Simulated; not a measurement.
# Ag2Sc2O4Ge2Zr2Se2, r2SCAN: a self-consistent calculation at fixed positions

Program: an electronic-structure code (development build), plane waves with its own PAW datasets. The cell is a stack of two films. It was generated, and needn't be a real material.

## Input

Lengths are in Å, energies in eV and positions fractional. Keys for the starting density, mixing and convergence are left out.

```yaml
crystal:
  lattice:
    - [3.374059, 0.007618, 0.023705]
    - [-0.022693, -10.098699, 0.005562]
    - [0.050162, -0.003951, 7.201545]
  atoms:
    - { symbol: Ag, position: [0.532499, 0.014781, 0.3512] }
    - { symbol: Ag, position: [0.529998, 0.528115, 0.07922] }
    - { symbol: Sc, position: [0.042829, 0.768094, 0.213249] }
    - { symbol: Sc, position: [0.037531, 0.268392, 0.201574] }
    - { symbol: O, position: [0.542572, 0.852571, 0.351101] }
    - { symbol: O, position: [0.514004, 0.345164, 0.073045] }
    - { symbol: O, position: [0.498389, 0.189236, 0.361632] }
    - { symbol: O, position: [0.516839, 0.687897, 0.063045] }
    - { symbol: Ge, position: [0.884038, 0.018531, 0.60073] }
    - { symbol: Ge, position: [0.378174, 0.025259, 0.811955] }
    - { symbol: Zr, position: [0.803972, 0.295735, 0.80627] }
    - { symbol: Zr, position: [0.342284, 0.766206, 0.598761] }
    - { symbol: Se, position: [0.836223, 0.648398, 0.813839] }
    - { symbol: Se, position: [0.332366, 0.413786, 0.599073] }
kpoints:
  mp_grid: { grid: [5, 2, 3], shift: [0.5, 0.0, 0.5] }
magnetization:
  spin_polarized: false
scf:
  occupations: { method: fermi_dirac }
  lower_state_search: "off"
hamiltonian:
  pseudopotentials: { kind: paw }
  xc: r2scan
basis:
  ecutwfc: 500
```

## Result

- Free energy: -49711.7865 eV per cell, -3550.8419 eV per atom (its zero depends on the PAW datasets)
- Energy extrapolated to zero smearing: -49711.6770 eV per cell
- Valence electrons: 168
- k-points at the start of the run: 16
- Spin: not polarised

Electrons near each atom are the smooth valence density's integral over a sphere (radii in Å: Ag 1.40, Sc 1.40, O 0.95, Ge 1.40, Zr 1.40, Se 1.40). The spheres may overlap, only waves up to 11 Å⁻¹ are summed, and the values aren't ionic charges.

| Atom | Electrons |
|---|---|
| Ag 1 | 19.89 |
| Ag 2 | 19.60 |
| Sc 3 | 9.74 |
| Sc 4 | 9.75 |
| O 5 | 6.13 |
| O 6 | 5.89 |
| O 7 | 5.83 |
| O 8 | 6.09 |
| Ge 9 | 13.63 |
| Ge 10 | 13.14 |
| Zr 11 | 10.08 |
| Zr 12 | 10.18 |
| Se 13 | 15.33 |
| Se 14 | 15.15 |

Long-wave Fourier components of the smooth valence density, as its integral over the cell times exp(-iG·r), in electrons:

| h k l | d, Å | Re | Im |
|---|---|---|---|
| 0 1 0 | 10.099 | 2.62 | 2.49 |
| 0 0 1 | 7.201 | -3.35 | 3.01 |
| 0 1 1 | 5.866 | -33.6 | -1.65 |
| 0 1 -1 | 5.860 | -32.3 | 10.0 |
| 0 2 0 | 5.049 | 12.2 | -2.94 |
| 0 2 1 | 4.136 | -4.16 | -6.71 |
| 0 2 -1 | 4.132 | -14.4 | -22.9 |
| 0 0 2 | 3.600 | -16.8 | -11.2 |
| 0 1 2 | 3.393 | -15.1 | 33.1 |
| 0 1 -2 | 3.390 | -17.2 | -31.5 |
| 1 0 0 | 3.374 | -33.4 | 4.17 |
| 0 3 0 | 3.366 | 35.0 | -14.2 |
| 1 -1 0 | 3.204 | 4.03 | -1.06 |
| 1 1 0 | 3.196 | -3.01 | 2.63 |

This state isn't known to be the ground state.
